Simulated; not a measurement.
# Dy4Ge4Ta4, PBE: a self-consistent calculation at fixed positions

Program: an electronic-structure code (development build), plane waves with its own PAW datasets. The cell is a known structure type with other elements put in, then strained and with its atoms displaced. It was generated, and needn't be a real material.

## Input

Lengths are in Å, energies in eV and positions fractional. Keys for the starting density, mixing and convergence are left out.

```yaml
crystal:
  lattice:
    - [7.129105, 0.003881, -0.003598]
    - [0.002268, 4.188462, -0.002215]
    - [-0.004132, -0.004353, 8.177424]
  atoms:
    - { symbol: Dy, position: [0.53231, 0.245649, 0.334203] }
    - { symbol: Dy, position: [0.99143, 0.742694, 0.835341] }
    - { symbol: Dy, position: [0.02872, 0.239343, 0.176778] }
    - { symbol: Dy, position: [0.488693, 0.75624, 0.6867] }
    - { symbol: Ge, position: [0.758146, 0.242018, 0.626895] }
    - { symbol: Ge, position: [0.711224, 0.771705, 0.120529] }
    - { symbol: Ge, position: [0.279893, 0.259844, 0.886054] }
    - { symbol: Ge, position: [0.229515, 0.734071, 0.365919] }
    - { symbol: Ta, position: [0.158199, 0.264633, 0.565593] }
    - { symbol: Ta, position: [0.366596, 0.763266, 0.055018] }
    - { symbol: Ta, position: [0.636248, 0.226007, 0.930635] }
    - { symbol: Ta, position: [0.852836, 0.759956, 0.445959] }
kpoints:
  mp_grid: { grid: [3, 4, 3], shift: [0.5, 0.5, 0.0] }
magnetization:
  spin_polarized: false
scf:
  occupations: { method: fermi_dirac }
  lower_state_search: "off"
hamiltonian:
  pseudopotentials: { kind: paw }
  xc: pbe
basis:
  ecutwfc: 420
```

## Result

- Free energy: -99319.3585 eV per cell, -8276.6132 eV per atom (its zero depends on the PAW datasets)
- Energy extrapolated to zero smearing: -99317.8884 eV per cell
- Valence electrons: 188
- k-points at the start of the run: 18
- Spin: not polarised

Electrons near each atom are the smooth valence density's integral over a sphere (radii in Å: Dy 1.40, Ge 1.40, Ta 1.40). The spheres may overlap, only waves up to 11 Å⁻¹ are summed, and the values aren't ionic charges.

| Atom | Electrons |
|---|---|
| Dy 1 | 18.00 |
| Dy 2 | 17.99 |
| Dy 3 | 17.96 |
| Dy 4 | 18.06 |
| Ge 5 | 13.33 |
| Ge 6 | 13.37 |
| Ge 7 | 13.46 |
| Ge 8 | 13.26 |
| Ta 9 | 11.09 |
| Ta 10 | 11.36 |
| Ta 11 | 11.34 |
| Ta 12 | 11.13 |

Long-wave Fourier components of the smooth valence density, as its integral over the cell times exp(-iG·r), in electrons:

| h k l | d, Å | Re | Im |
|---|---|---|---|
| 0 0 1 | 8.177 | 2.57 | 1.38 |
| 1 0 0 | 7.129 | -5.18 | -0.29 |
| 1 0 -1 | 5.376 | 2.79 | -0.87 |
| 1 0 1 | 5.371 | 1.00 | -5.26 |
| 0 1 0 | 4.189 | 3.50 | 0.01 |
| 0 0 2 | 4.089 | -8.63 | 3.70 |
| 0 1 -1 | 3.729 | 11.5 | 4.54 |
| 0 1 1 | 3.726 | -6.31 | 1.12 |
| 1 1 0 | 3.613 | -2.43 | 5.51 |
| 1 -1 0 | 3.610 | -2.26 | 4.43 |
| 2 0 0 | 3.564 | 7.04 | -9.45 |
| 1 0 -2 | 3.548 | -18.8 | 0.32 |
| 1 0 2 | 3.545 | 19.0 | 0.26 |
| 1 1 -1 | 3.307 | -9.80 | -0.83 |

This state isn't known to be the ground state.
